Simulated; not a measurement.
# Pb2Au4Zr2S8, a composed functional: a self-consistent calculation at fixed positions

Program: an electronic-structure code (development build), plane waves with its own PAW datasets. The cell is a known structure type with other elements put in, at an estimated volume. It was generated, and needn't be a real material.

## Input

Lengths are in Å, energies in eV and positions fractional. Keys for the starting density, mixing and convergence are left out.

```yaml
crystal:
  lattice:
    - [0.0, 7.918661, 0.0]
    - [7.449654, -3.959331, 0.0]
    - [2.128967, 0.0, -6.150507]
  atoms:
    - { symbol: Pb, position: [0.62385, 0.0, 0.75] }
    - { symbol: Pb, position: [0.37615, 0.0, 0.25] }
    - { symbol: Au, position: [0.62381, 0.4984, 0.76771] }
    - { symbol: Au, position: [0.12541, 0.5016, 0.73229] }
    - { symbol: Au, position: [0.37619, 0.5016, 0.23229] }
    - { symbol: Au, position: [0.87459, 0.4984, 0.26771] }
    - { symbol: Zr, position: [0.1226, 0.0, 0.75] }
    - { symbol: Zr, position: [0.8774, 0.0, 0.25] }
    - { symbol: S, position: [0.2008, 0.1932, 0.9984] }
    - { symbol: S, position: [0.0076, 0.8068, 0.5016] }
    - { symbol: S, position: [0.7992, 0.8068, 0.0016] }
    - { symbol: S, position: [0.9924, 0.1932, 0.4984] }
    - { symbol: S, position: [0.4457, 0.2132, 0.5359] }
    - { symbol: S, position: [0.2325, 0.7868, 0.9641] }
    - { symbol: S, position: [0.5543, 0.7868, 0.4641] }
    - { symbol: S, position: [0.7675, 0.2132, 0.0359] }
kpoints:
  mp_grid: { grid: [3, 3, 3], shift: [0.0, 0.0, 0.0] }
magnetization:
  spin_polarized: false
scf:
  occupations: { method: fermi_dirac, width: 0.0281 }
  lower_state_search: "off"
hamiltonian:
  pseudopotentials: { kind: paw }
  xc:
    exchange: { pbe: { weight: 1.0, kappa: 1.037, mu: 0.1135 } }
    correlation: pbe
basis:
  ecutwfc: 420
```

## Result

- Free energy: -90627.5147 eV per cell, -5664.2197 eV per atom (its zero depends on the PAW datasets)
- Energy extrapolated to zero smearing: -90627.5114 eV per cell
- Valence electrons: 176
- k-points at the start of the run: 10
- Spin: not polarised

Electrons near each atom are the smooth valence density's integral over a sphere (radii in Å: Pb 1.40, Au 1.40, Zr 1.40, S 1.32). The spheres may overlap, only waves up to 11 Å⁻¹ are summed, and the values aren't ionic charges.

| Atom | Electrons |
|---|---|
| Pb 1 | 11.94 |
| Pb 2 | 11.94 |
| Au 3 | 17.49 |
| Au 4 | 17.49 |
| Au 5 | 17.49 |
| Au 6 | 17.49 |
| Zr 7 | 10.23 |
| Zr 8 | 10.23 |
| S 9 | 5.34 |
| S 10 | 5.34 |
| S 11 | 5.34 |
| S 12 | 5.34 |
| S 13 | 5.26 |
| S 14 | 5.26 |
| S 15 | 5.26 |
| S 16 | 5.26 |

Long-wave Fourier components of the smooth valence density, as its integral over the cell times exp(-iG·r), in electrons:

| h k l | d, Å | Re | Im |
|---|---|---|---|
| 0 1 0 | 7.040 | -12.3 | 0.00 |
| 1 -1 0 | 6.902 | 2.01 | 0.00 |
| 1 0 0 | 6.902 | 2.01 | 0.00 |
| 1 0 1 | 5.008 | -1.68 | 0.00 |
| 1 -1 -1 | 5.008 | 1.68 | 0.00 |
| 1 0 -1 | 4.265 | -2.06 | 0.00 |
| 1 -1 1 | 4.265 | 2.06 | 0.00 |
| 1 -2 0 | 4.037 | -1.38 | 0.00 |
| 1 1 0 | 4.037 | -1.38 | 0.00 |
| 2 -1 0 | 3.959 | -2.27 | 0.00 |
| 1 1 1 | 3.919 | 2.43 | 0.00 |
| 1 -2 -1 | 3.919 | -2.43 | 0.00 |
| 0 2 0 | 3.520 | 62.4 | 0.00 |
| 2 -2 0 | 3.451 | 0.79 | 0.00 |

This state isn't known to be the ground state.
